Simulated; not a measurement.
# SeMg, r2SCAN0: a self-consistent calculation at fixed positions

Program: an electronic-structure code (development build), plane waves with its own PAW datasets. The cell is a known structure type with other elements put in, then strained and with its atoms displaced. It was generated, and needn't be a real material.

## Input

Lengths are in Å, energies in eV and positions fractional. Keys for the starting density, mixing and convergence are left out.

```yaml
crystal:
  lattice:
    - [-6.6e-05, 2.67777, 2.677815]
    - [2.67775, 0.000116, 2.677633]
    - [2.677913, 2.677751, -4.7e-05]
  atoms:
    - { symbol: Se, position: [0.073444, 0.973156, 0.928079] }
    - { symbol: Mg, position: [0.466813, 0.478783, 0.541929] }
kpoints:
  mp_grid: { grid: [4, 4, 4], shift: [0, 0, 0] }
magnetization:
  spin_polarized: false
scf:
  occupations: { method: cold, width: 0.0319 }
hamiltonian:
  pseudopotentials: { kind: paw }
  xc: r2scan0
basis:
  ecutwfc: 500
```

## Result

The hybrid ran on the mesh above. Its free energy and density were then corrected to a 6×6×6 mesh, by adding the change that an r2SCAN run showed between the two meshes.

- Free energy: -7406.3120 eV per cell, -3703.1560 eV per atom (its zero depends on the PAW datasets)
- Valence electrons: 26
- k-points at the start of the run: 36
- Spin: not polarised

Electrons near each atom are the smooth valence density's integral over a sphere (radii in Å: Se 1.40, Mg 1.40). The spheres may overlap, only waves up to 11 Å⁻¹ are summed, and the values aren't ionic charges.

| Atom | Electrons |
|---|---|
| Se 1 | 15.35 |
| Mg 2 | 9.09 |

Long-wave Fourier components of the smooth valence density, as its integral over the cell times exp(-iG·r), in electrons:

| h k l | d, Å | Re | Im |
|---|---|---|---|
| 1 0 0 | 3.092 | 3.04 | -6.55 |
| 0 0 1 | 3.092 | 3.18 | 6.85 |
| 1 1 1 | 3.092 | 3.96 | 1.23 |
| 0 1 0 | 3.092 | 3.99 | 0.94 |
| 0 1 1 | 2.678 | 14.8 | 4.98 |
| 1 1 0 | 2.678 | 16.0 | -0.65 |
| 1 0 1 | 2.678 | 16.8 | -0.47 |
| 1 0 -1 | 1.894 | 9.40 | -3.22 |
| 1 1 2 | 1.893 | 11.4 | 3.15 |
| 2 1 1 | 1.893 | 12.3 | -0.59 |
| 1 -1 0 | 1.893 | 11.4 | -3.88 |
| 1 2 1 | 1.893 | 12.3 | 3.51 |
| 0 1 -1 | 1.893 | 12.1 | 0.12 |
| 0 1 2 | 1.615 | -1.67 | 7.25 |

This state isn't known to be the ground state.
